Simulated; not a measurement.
# S6Hg4In2, RPBE with spin-orbit coupling: a self-consistent calculation at fixed positions

Program: an electronic-structure code (development build), plane waves with its own PAW datasets. The cell is a known structure type with other elements put in, at an estimated volume. It was generated, and needn't be a real material.

## Input

Lengths are in Å, energies in eV and positions fractional. Keys for the starting density, mixing and convergence are left out.

```yaml
crystal:
  lattice:
    - [0.0, 3.792851, 0.0]
    - [11.394864, -1.896425, 0.0]
    - [0.51445, 0.0, -7.283825]
  atoms:
    - { symbol: S, position: [0.087, 0.174, 0.9884] }
    - { symbol: S, position: [0.913, 0.826, 0.0116] }
    - { symbol: Hg, position: [0.5059, 0.0118, 0.7475] }
    - { symbol: Hg, position: [0.4941, 0.9882, 0.2525] }
    - { symbol: Hg, position: [0.3364, 0.6728, 0.7875] }
    - { symbol: Hg, position: [0.6636, 0.3272, 0.2125] }
    - { symbol: In, position: [0.1491, 0.2982, 0.7188] }
    - { symbol: In, position: [0.8509, 0.7018, 0.2812] }
    - { symbol: S, position: [0.0894, 0.1788, 0.472] }
    - { symbol: S, position: [0.9106, 0.8212, 0.528] }
    - { symbol: S, position: [0.7141, 0.4282, 0.712] }
    - { symbol: S, position: [0.2859, 0.5718, 0.288] }
kpoints:
  mp_grid: { grid: [5, 2, 3], shift: [0.0, 0.0, 0.5] }
magnetization:
  noncollinear: true
  spin_orbit: true
scf:
  occupations: { method: fermi_dirac, width: 0.0285 }
hamiltonian:
  pseudopotentials: { kind: paw_fr }
  xc: rpbe
basis:
  ecutwfc: 420
```

## Result

- Free energy: -72122.1791 eV per cell, -6010.1816 eV per atom (its zero depends on the PAW datasets)
- Energy extrapolated to zero smearing: -72122.1675 eV per cell
- Valence electrons: 142
- k-points at the start of the run: 16
- Spin: spinor wavefunctions, with every site's spin moment under 0.01 μB

Electrons near each atom are the smooth valence density's integral over a sphere (radii in Å: S 1.32, Hg 1.40, In 1.40). The spheres may overlap, only waves up to 11 Å⁻¹ are summed, and the values aren't ionic charges.

| Atom | Electrons |
|---|---|
| S 1 | 5.18 |
| S 2 | 5.18 |
| Hg 3 | 18.34 |
| Hg 4 | 18.34 |
| Hg 5 | 18.30 |
| Hg 6 | 18.30 |
| In 7 | 11.77 |
| In 8 | 11.77 |
| S 9 | 5.18 |
| S 10 | 5.18 |
| S 11 | 5.33 |
| S 12 | 5.33 |

Long-wave Fourier components of the smooth valence density, as its integral over the cell times exp(-iG·r), in electrons:

| h k l | d, Å | Re | Im |
|---|---|---|---|
| 0 1 0 | 11.367 | 13.0 | 0.00 |
| 0 0 1 | 7.284 | 1.07 | 0.00 |
| 0 1 1 | 6.339 | -4.25 | 0.00 |
| 0 1 -1 | 5.945 | 3.03 | 0.00 |
| 0 2 0 | 5.683 | -8.67 | 0.00 |
| 0 2 1 | 4.642 | 9.72 | 0.00 |
| 0 2 -1 | 4.335 | -14.5 | 0.00 |
| 0 3 0 | 3.789 | 55.9 | 0.00 |
| 1 -1 0 | 3.741 | -23.2 | 0.00 |
| 1 0 0 | 3.741 | -23.2 | 0.00 |
| 0 0 2 | 3.642 | -62.9 | 0.00 |
| 0 1 2 | 3.542 | -16.6 | 0.00 |
| 0 3 1 | 3.463 | 9.25 | 0.00 |
| 0 1 -2 | 3.399 | 14.6 | 0.00 |

This state isn't known to be the ground state.
